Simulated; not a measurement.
# Ca3BiO, PBE: a self-consistent calculation at fixed positions

Program: an electronic-structure code (development build), plane waves with its own PAW datasets. The cell is a known structure type with other elements put in, then strained and with its atoms displaced. It was generated, and needn't be a real material.

## Input

Lengths are in Å, energies in eV and positions fractional. Keys for the starting density, mixing and convergence are left out.

```yaml
crystal:
  lattice:
    - [4.790605, -0.029183, 0.035041]
    - [-0.029183, 4.864538, -0.088314]
    - [0.035041, -0.088314, 4.95485]
  atoms:
    - { symbol: Ca, position: [0.492598, 0.022708, 0.981457] }
    - { symbol: Ca, position: [0.009135, 0.483072, 0.006914] }
    - { symbol: Ca, position: [0.007273, 0.004166, 0.489844] }
    - { symbol: Bi, position: [0.51373, 0.510529, 0.514842] }
    - { symbol: O, position: [0.984085, 0.993256, 0.996417] }
kpoints:
  mp_grid: { grid: [4, 4, 4], shift: [0.0, 0.0, 0.5] }
magnetization:
  spin_polarized: false
scf:
  occupations: { method: fermi_dirac }
  lower_state_search: "off"
hamiltonian:
  pseudopotentials: { kind: paw }
  xc: pbe
basis:
  ecutwfc: 420
```

## Result

- Free energy: -18419.6535 eV per cell, -3683.9307 eV per atom (its zero depends on the PAW datasets)
- Energy extrapolated to zero smearing: -18419.6020 eV per cell
- Valence electrons: 51
- k-points at the start of the run: 32
- Spin: not polarised

Electrons near each atom are the smooth valence density's integral over a sphere (radii in Å: Ca 1.40, Bi 1.40, O 0.95). The spheres may overlap, only waves up to 11 Å⁻¹ are summed, and the values aren't ionic charges.

| Atom | Electrons |
|---|---|
| Ca 1 | 8.56 |
| Ca 2 | 8.54 |
| Ca 3 | 8.52 |
| Bi 4 | 12.99 |
| O 5 | 5.63 |

Long-wave Fourier components of the smooth valence density, as its integral over the cell times exp(-iG·r), in electrons:

| h k l | d, Å | Re | Im |
|---|---|---|---|
| 0 0 1 | 4.952 | 1.49 | 1.29 |
| 0 1 0 | 4.862 | 1.48 | -1.10 |
| 1 0 0 | 4.790 | 1.51 | 0.41 |
| 0 1 -1 | 3.533 | 7.79 | -1.66 |
| 1 0 1 | 3.467 | 7.66 | -2.79 |
| 1 -1 0 | 3.432 | 7.90 | -0.17 |
| 1 0 -1 | 3.419 | 7.74 | 1.48 |
| 0 1 1 | 3.409 | 7.58 | -1.89 |
| 1 1 0 | 3.392 | 7.52 | -0.80 |
| 1 -1 1 | 2.869 | -18.8 | 0.44 |
| 1 1 -1 | 2.818 | -18.7 | 2.31 |
| 1 1 1 | 2.779 | -18.4 | 2.35 |
| 1 -1 -1 | 2.775 | -18.5 | 0.32 |
| 0 0 2 | 2.476 | 24.0 | 0.31 |

This state isn't known to be the ground state.
